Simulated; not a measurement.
# Si2Os2Ho, PBE: a self-consistent calculation at fixed positions

Program: an electronic-structure code (development build), plane waves with its own PAW datasets. The cell is strained, with displaced atoms. It was generated, and needn't be a real material.

## Input

Lengths are in Å, energies in eV and positions fractional. Keys for the starting density, mixing and convergence are left out.

```yaml
crystal:
  lattice:
    - [-0.039149, 4.084961, -0.014388]
    - [4.047405, -0.039149, -0.013071]
    - [2.019444, 2.039766, -4.720371]
  atoms:
    - { symbol: Si, position: [0.377742, 0.374016, 0.225112] }
    - { symbol: Si, position: [0.614997, 0.624169, 0.788584] }
    - { symbol: Os, position: [0.771266, 0.214098, 0.479289] }
    - { symbol: Os, position: [0.275572, 0.776, 0.46905] }
    - { symbol: Ho, position: [0.982164, 0.994349, 0.033336] }
kpoints:
  mp_grid: { grid: [5, 5, 4], shift: [0.0, 0.0, 0.0] }
magnetization:
  spin_polarized: true
scf:
  occupations: { method: methfessel_paxton, width: 0.0319 }
hamiltonian:
  pseudopotentials: { kind: paw }
  xc: pbe
basis:
  ecutwfc: 420
```

## Result

- Free energy: -35361.2118 eV per cell, -7072.2424 eV per atom (its zero depends on the PAW datasets)
- Energy extrapolated to zero smearing: -35361.2117 eV per cell
- Valence electrons: 61
- k-points at the start of the run: 51
- Spin: collinear
- Total spin moment of the cell: about 3.8 μB

Electrons near each atom are the smooth valence density's integral over a sphere (radii in Å: Si 1.40, Os 1.40, Ho 1.40). The spheres may overlap, only waves up to 11 Å⁻¹ are summed, and the values aren't ionic charges. The spin moments are the program's own, from other spheres that don't overlap.

| Atom | Electrons | Spin moment, μB |
|---|---|---|
| Si 1 | 4.73 | 0.00 |
| Si 2 | 4.17 | 0.00 |
| Os 3 | 15.26 | 0.03 |
| Os 4 | 15.23 | 0.02 |
| Ho 5 | 19.04 | 3.75 |

Long-wave Fourier components of the smooth valence density, as its integral over the cell times exp(-iG·r), in electrons:

| h k l | d, Å | Re | Im |
|---|---|---|---|
| 0 0 1 | 4.707 | -7.20 | -7.73 |
| 1 0 1 | 3.757 | 12.0 | -1.44 |
| 1 0 0 | 3.737 | 12.4 | 1.70 |
| 0 1 1 | 3.727 | 8.64 | -3.26 |
| 0 1 0 | 3.709 | 17.1 | 0.64 |
| 1 -1 0 | 2.903 | -1.87 | 4.18 |
| 1 1 1 | 2.847 | -2.10 | -1.63 |
| 1 0 2 | 2.497 | 12.3 | -3.38 |
| 0 1 2 | 2.488 | 12.9 | -3.68 |
| 1 0 -1 | 2.480 | 12.2 | 3.47 |
| 0 1 -1 | 2.472 | 8.55 | 3.25 |
| 1 -1 1 | 2.471 | 25.7 | -1.78 |
| 1 -1 -1 | 2.470 | 24.7 | -1.50 |
| 1 1 2 | 2.447 | 25.1 | -0.17 |

This state isn't known to be the ground state. An open f shell has many self-consistent states, and a run often ends in a higher one.
